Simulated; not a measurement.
# BaF8B2, PBE: a self-consistent calculation at fixed positions

Program: an electronic-structure code (development build), plane waves with its own PAW datasets. The cell is strained, with displaced atoms. It was generated, and needn't be a real material.

## Input

Lengths are in Å, energies in eV and positions fractional. Keys for the starting density, mixing and convergence are left out.

```yaml
crystal:
  lattice:
    - [0.049057, 4.820894, -0.005141]
    - [6.095568, -2.349227, 0.082292]
    - [1.67794, 0.021881, -4.238661]
  atoms:
    - { symbol: Ba, position: [0.976006, 0.967384, 0.011011] }
    - { symbol: F, position: [0.604663, 0.194861, 0.105207] }
    - { symbol: F, position: [0.388556, 0.797656, 0.909214] }
    - { symbol: F, position: [0.767885, 0.536989, 0.128353] }
    - { symbol: F, position: [0.239913, 0.466295, 0.858429] }
    - { symbol: F, position: [0.421663, 0.225561, 0.470287] }
    - { symbol: F, position: [0.170478, 0.783117, 0.518125] }
    - { symbol: F, position: [0.587808, 0.746881, 0.540214] }
    - { symbol: F, position: [0.833973, 0.221174, 0.496816] }
    - { symbol: B, position: [0.682479, 0.292126, 0.298862] }
    - { symbol: B, position: [0.36839, 0.700076, 0.715878] }
kpoints:
  mp_grid: { grid: [4, 3, 4], shift: [0.0, 0.0, 0.5] }
magnetization:
  spin_polarized: false
scf:
  occupations: { method: fermi_dirac }
  lower_state_search: "off"
hamiltonian:
  pseudopotentials: { kind: paw }
  xc: pbe
basis:
  ecutwfc: 420
```

## Result

- Free energy: -12737.2050 eV per cell, -1157.9277 eV per atom (its zero depends on the PAW datasets)
- Energy extrapolated to zero smearing: -12737.2050 eV per cell
- Valence electrons: 72
- k-points at the start of the run: 24
- Spin: not polarised

Electrons near each atom are the smooth valence density's integral over a sphere (radii in Å: Ba 1.40, F 0.96, B 1.15). The spheres may overlap, only waves up to 11 Å⁻¹ are summed, and the values aren't ionic charges.

| Atom | Electrons |
|---|---|
| Ba 1 | 7.35 |
| F 2 | 7.01 |
| F 3 | 7.01 |
| F 4 | 6.86 |
| F 5 | 6.90 |
| F 6 | 6.95 |
| F 7 | 6.86 |
| F 8 | 7.03 |
| F 9 | 6.99 |
| B 10 | 8.36 |
| B 11 | 8.50 |

Long-wave Fourier components of the smooth valence density, as its integral over the cell times exp(-iG·r), in electrons:

| h k l | d, Å | Re | Im |
|---|---|---|---|
| 0 1 0 | 5.719 | 0.24 | 1.63 |
| 1 0 0 | 4.471 | -9.68 | 1.09 |
| 1 -1 0 | 4.414 | -9.49 | -0.64 |
| 0 0 1 | 4.260 | -1.61 | 0.54 |
| 0 1 1 | 4.208 | -13.7 | 0.68 |
| 1 0 1 | 3.328 | 16.1 | -0.07 |
| 1 -1 -1 | 3.296 | 17.1 | -0.29 |
| 1 1 0 | 3.017 | 10.2 | 0.68 |
| 1 -2 0 | 2.965 | 5.35 | -3.46 |
| 0 1 -1 | 2.950 | 5.56 | 2.31 |
| 0 2 1 | 2.899 | 16.5 | 1.84 |
| 1 0 -1 | 2.887 | -11.9 | 0.54 |
| 1 -1 1 | 2.877 | -13.8 | 0.85 |
| 1 1 1 | 2.876 | -0.35 | 1.78 |

This state isn't known to be the ground state.
